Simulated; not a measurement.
# B4Pt2Pr, r2SCAN: a self-consistent calculation at fixed positions

Program: an electronic-structure code (development build), plane waves with its own PAW datasets. The cell is a known structure type with other elements put in, then strained and with its atoms displaced. It was generated, and needn't be a real material.

## Input

Lengths are in Å, energies in eV and positions fractional. Keys for the starting density, mixing and convergence are left out.

```yaml
crystal:
  lattice:
    - [-0.013002, -0.001144, 3.262954]
    - [3.406854, -0.005708, -0.01363]
    - [1.69834, 6.801199, -1.640726]
  atoms:
    - { symbol: B, position: [0.950912, 0.591375, 0.893792] }
    - { symbol: B, position: [0.034166, 0.445201, 0.133348] }
    - { symbol: B, position: [0.34803, 0.603231, 0.759885] }
    - { symbol: B, position: [0.629899, 0.387999, 0.243053] }
    - { symbol: Pt, position: [0.170455, 0.818101, 0.356795] }
    - { symbol: Pt, position: [0.814102, 0.171876, 0.650363] }
    - { symbol: Pr, position: [0.462225, 0.032311, 0.001247] }
kpoints:
  mp_grid: { grid: [6, 5, 3], shift: [0.0, 0.5, 0.0] }
magnetization:
  spin_polarized: false
scf:
  occupations: { method: fermi_dirac, width: 0.0602 }
  lower_state_search: standard
hamiltonian:
  pseudopotentials: { kind: paw }
  xc: r2scan
basis:
  ecutwfc: 500
```

## Result

- Free energy: -32646.4097 eV per cell, -4663.7728 eV per atom (its zero depends on the PAW datasets)
- Energy extrapolated to zero smearing: -32646.3775 eV per cell
- Valence electrons: 61
- k-points at the start of the run: 46
- Spin: not polarised

Electrons near each atom are the smooth valence density's integral over a sphere (radii in Å: B 1.15, Pt 1.40, Pr 1.40). The spheres may overlap, only waves up to 11 Å⁻¹ are summed, and the values aren't ionic charges.

| Atom | Electrons |
|---|---|
| B 1 | 3.51 |
| B 2 | 3.62 |
| B 3 | 3.02 |
| B 4 | 3.11 |
| Pt 5 | 17.08 |
| Pt 6 | 17.06 |
| Pr 7 | 11.32 |

Long-wave Fourier components of the smooth valence density, as its integral over the cell times exp(-iG·r), in electrons:

| h k l | d, Å | Re | Im |
|---|---|---|---|
| 0 0 1 | 6.803 | -4.59 | 0.03 |
| 0 0 2 | 3.402 | -2.81 | 0.20 |
| 0 1 0 | 3.307 | 11.4 | -0.73 |
| 0 1 1 | 3.302 | 11.7 | -0.69 |
| 1 0 -1 | 3.173 | 4.71 | -0.59 |
| 1 0 0 | 3.172 | 5.16 | -0.93 |
| 0 1 -1 | 2.728 | -14.4 | -1.94 |
| 0 1 2 | 2.720 | -14.4 | -0.39 |
| 1 0 -2 | 2.650 | -21.2 | -2.63 |
| 1 0 1 | 2.648 | -20.3 | -1.48 |
| 1 -1 -1 | 2.366 | 13.3 | -1.29 |
| 1 1 0 | 2.347 | 12.7 | 1.50 |
| 0 0 3 | 2.268 | 16.4 | -0.78 |
| 1 -1 0 | 2.236 | -13.2 | -1.66 |

This state isn't known to be the ground state.
